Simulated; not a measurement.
# O, revPBE0: a self-consistent calculation at fixed positions

Program: an electronic-structure code (development build), plane waves with its own PAW datasets. The system is an isolated atom, molecule or cluster in a periodic box.

## Input

Lengths are in Å, energies in eV and positions fractional. Keys for the starting density, mixing and convergence are left out.

```yaml
crystal:
  lattice:
    - [9.346965, 0.0, 0.0]
    - [0.0, 9.530635, 0.0]
    - [0.0, 0.0, 9.368866]
  atoms:
    - { symbol: O, position: [0.5, 0.5, 0.5], spin: 2.0 }
kpoints:
  mp_grid: { grid: [1, 1, 1], shift: [0, 0, 0] }
magnetization:
  spin_polarized: true
scf:
  occupations: { method: gaussian, width: 0.0511 }
hamiltonian:
  pseudopotentials: { kind: paw }
  xc: revpbe0
basis:
  ecutwfc: 420
```

## Result

- Free energy: -563.3088 eV per cell, -563.3088 eV per atom (its zero depends on the PAW datasets)
- Valence electrons: 6
- k-points at the start of the run: 1
- Spin: collinear
- Total spin moment of the cell: about 2.0 μB

Electrons near each atom are the smooth valence density's integral over a sphere (radii in Å: O 0.95). The spheres may overlap, only waves up to 11 Å⁻¹ are summed, and the values aren't ionic charges. The spin moments are the program's own, from other spheres that don't overlap.

| Atom | Electrons | Spin moment, μB |
|---|---|---|
| O 1 | 5.04 | 2.00 |

Long-wave Fourier components of the smooth valence density, as its integral over the cell times exp(-iG·r), in electrons:

| h k l | d, Å | Re | Im |
|---|---|---|---|
| 0 1 0 | 9.531 | -5.74 | 0.00 |
| 0 0 1 | 9.369 | -5.79 | 0.00 |
| 1 0 0 | 9.347 | -5.79 | 0.00 |
| 0 1 1 | 6.681 | 5.54 | 0.00 |
| 0 1 -1 | 6.681 | 5.54 | 0.00 |
| 1 1 0 | 6.673 | 5.54 | 0.00 |
| 1 -1 0 | 6.673 | 5.54 | 0.00 |
| 1 0 1 | 6.617 | 5.58 | 0.00 |
| 1 0 -1 | 6.617 | 5.58 | 0.00 |
| 1 1 1 | 5.435 | -5.35 | 0.00 |
| 1 1 -1 | 5.435 | -5.35 | 0.00 |
| 1 -1 1 | 5.435 | -5.35 | 0.00 |
| 1 -1 -1 | 5.435 | -5.35 | 0.00 |
| 0 2 0 | 4.765 | 5.05 | 0.00 |

This state isn't known to be the ground state.
